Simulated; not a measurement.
# Rb2NaVCl6, r2SCAN: a self-consistent calculation at fixed positions

Program: an electronic-structure code (development build), plane waves with its own PAW datasets. The cell is a slab in vacuum. It was generated, and needn't be a real material.

## Input

Lengths are in Å, energies in eV and positions fractional. Keys for the starting density, mixing and convergence are left out.

```yaml
crystal:
  lattice:
    - [7.335034, 0.0, 0.0]
    - [0.439646, -10.458645, 0.0]
    - [0.0, 0.0, 11.813531]
  atoms:
    - { symbol: Rb, position: [0.619064, 0.361488, 0.073808] }
    - { symbol: Rb, position: [0.603745, 0.861913, 0.080717] }
    - { symbol: Na, position: [0.09288, 0.618021, 0.072788] }
    - { symbol: V, position: [0.118915, 0.112879, 0.067456] }
    - { symbol: Cl, position: [0.110964, 0.890085, 0.07264] }
    - { symbol: Cl, position: [0.88134, 0.111926, 0.220762] }
    - { symbol: Cl, position: [0.111434, 0.343724, 0.079103] }
    - { symbol: Cl, position: [0.835426, 0.614362, 0.239744] }
    - { symbol: Cl, position: [0.386068, 0.620595, 0.235894] }
    - { symbol: Cl, position: [0.338234, 0.10878, 0.213029] }
kpoints:
  mp_grid: { grid: [3, 2, 1], shift: [0.0, 0.5, 0.0] }
magnetization:
  spin_polarized: false
scf:
  occupations: { method: fermi_dirac }
  lower_state_search: "off"
hamiltonian:
  pseudopotentials: { kind: paw }
  xc: r2scan
basis:
  ecutwfc: 500
```

## Result

- Free energy: -17475.0828 eV per cell, -1747.5083 eV per atom (its zero depends on the PAW datasets)
- Energy extrapolated to zero smearing: -17474.9115 eV per cell
- Valence electrons: 82
- k-points at the start of the run: 3
- Spin: not polarised

Electrons near each atom are the smooth valence density's integral over a sphere (radii in Å: Rb 1.40, Na 1.40, V 1.40, Cl 1.28). The spheres may overlap, only waves up to 11 Å⁻¹ are summed, and the values aren't ionic charges.

| Atom | Electrons |
|---|---|
| Rb 1 | 7.42 |
| Rb 2 | 7.43 |
| Na 3 | 8.17 |
| V 4 | 11.83 |
| Cl 5 | 6.22 |
| Cl 6 | 6.15 |
| Cl 7 | 6.20 |
| Cl 8 | 6.13 |
| Cl 9 | 6.12 |
| Cl 10 | 6.18 |

Long-wave Fourier components of the smooth valence density, as its integral over the cell times exp(-iG·r), in electrons:

| h k l | d, Å | Re | Im |
|---|---|---|---|
| 0 0 1 | 11.813 | 49.1 | -50.4 |
| 0 1 0 | 10.459 | 4.62 | -2.87 |
| 0 1 1 | 7.831 | 4.84 | -5.78 |
| 0 1 -1 | 7.831 | 5.64 | -2.60 |
| 1 0 0 | 7.329 | 13.6 | -10.8 |
| 1 0 1 | 6.228 | 8.01 | -15.6 |
| 1 0 -1 | 6.228 | 16.2 | -4.94 |
| 1 1 0 | 6.124 | 0.34 | -9.67 |
| 0 0 2 | 5.907 | 3.85 | -42.8 |
| 1 -1 0 | 5.887 | 7.51 | -1.45 |
| 1 1 1 | 5.437 | -5.93 | -5.58 |
| 1 1 -1 | 5.437 | 5.74 | -5.52 |
| 1 -1 1 | 5.269 | 4.17 | -6.19 |
| 1 -1 -1 | 5.269 | 4.30 | 2.70 |

This state isn't known to be the ground state.
